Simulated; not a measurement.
# Al2Ni2, PBEsol: a self-consistent calculation at fixed positions

Program: an electronic-structure code (development build), plane waves with its own PAW datasets. The cell is disordered. It was generated, and needn't be a real material.

## Input

Lengths are in Å, energies in eV and positions fractional. Keys for the starting density, mixing and convergence are left out.

```yaml
crystal:
  lattice:
    - [3.054697, -2.613161, -0.481303]
    - [1.122161, 3.373739, -0.350876]
    - [0.352054, 0.615834, 3.606046]
  atoms:
    - { symbol: Al, position: [0.532872, 0.82828, 0.809311] }
    - { symbol: Al, position: [0.121401, 0.680514, 0.284826] }
    - { symbol: Ni, position: [0.1387, 0.168912, 0.815712] }
    - { symbol: Ni, position: [0.527669, 0.343743, 0.367491] }
kpoints:
  mp_grid: { grid: [5, 5, 5], shift: [0.0, 0.5, 0.0] }
magnetization:
  spin_polarized: false
scf:
  occupations: { method: fermi_dirac }
  lower_state_search: "off"
hamiltonian:
  pseudopotentials: { kind: paw }
  xc: pbesol
basis:
  ecutwfc: 420
```

## Result

- Free energy: -12659.3265 eV per cell, -3164.8316 eV per atom (its zero depends on the PAW datasets)
- Energy extrapolated to zero smearing: -12659.2940 eV per cell
- Valence electrons: 42
- k-points at the start of the run: 63
- Spin: not polarised

Electrons near each atom are the smooth valence density's integral over a sphere (radii in Å: Al 1.40, Ni 1.38). The spheres may overlap, only waves up to 11 Å⁻¹ are summed, and the values aren't ionic charges.

| Atom | Electrons |
|---|---|
| Al 1 | 2.79 |
| Al 2 | 2.76 |
| Ni 3 | 18.22 |
| Ni 4 | 18.21 |

Long-wave Fourier components of the smooth valence density, as its integral over the cell times exp(-iG·r), in electrons:

| h k l | d, Å | Re | Im |
|---|---|---|---|
| 1 0 0 | 3.745 | -5.40 | -9.41 |
| 0 0 1 | 3.629 | -3.88 | 2.57 |
| 0 1 0 | 3.329 | -0.91 | -22.9 |
| 1 -1 0 | 3.086 | 18.4 | -9.69 |
| 1 0 -1 | 2.792 | 1.38 | -22.2 |
| 1 -1 -1 | 2.537 | 12.3 | 1.08 |
| 0 1 1 | 2.504 | 9.34 | 13.3 |
| 1 0 1 | 2.453 | 21.1 | 10.7 |
| 0 1 -1 | 2.406 | 4.64 | -7.83 |
| 1 -1 1 | 2.201 | -8.06 | 14.4 |
| 1 1 0 | 2.141 | 3.79 | -2.36 |
| 2 -1 0 | 1.952 | 5.61 | 3.57 |
| 1 1 -1 | 1.884 | -19.4 | -0.33 |
| 2 0 0 | 1.872 | 7.32 | -12.7 |

This state isn't known to be the ground state.
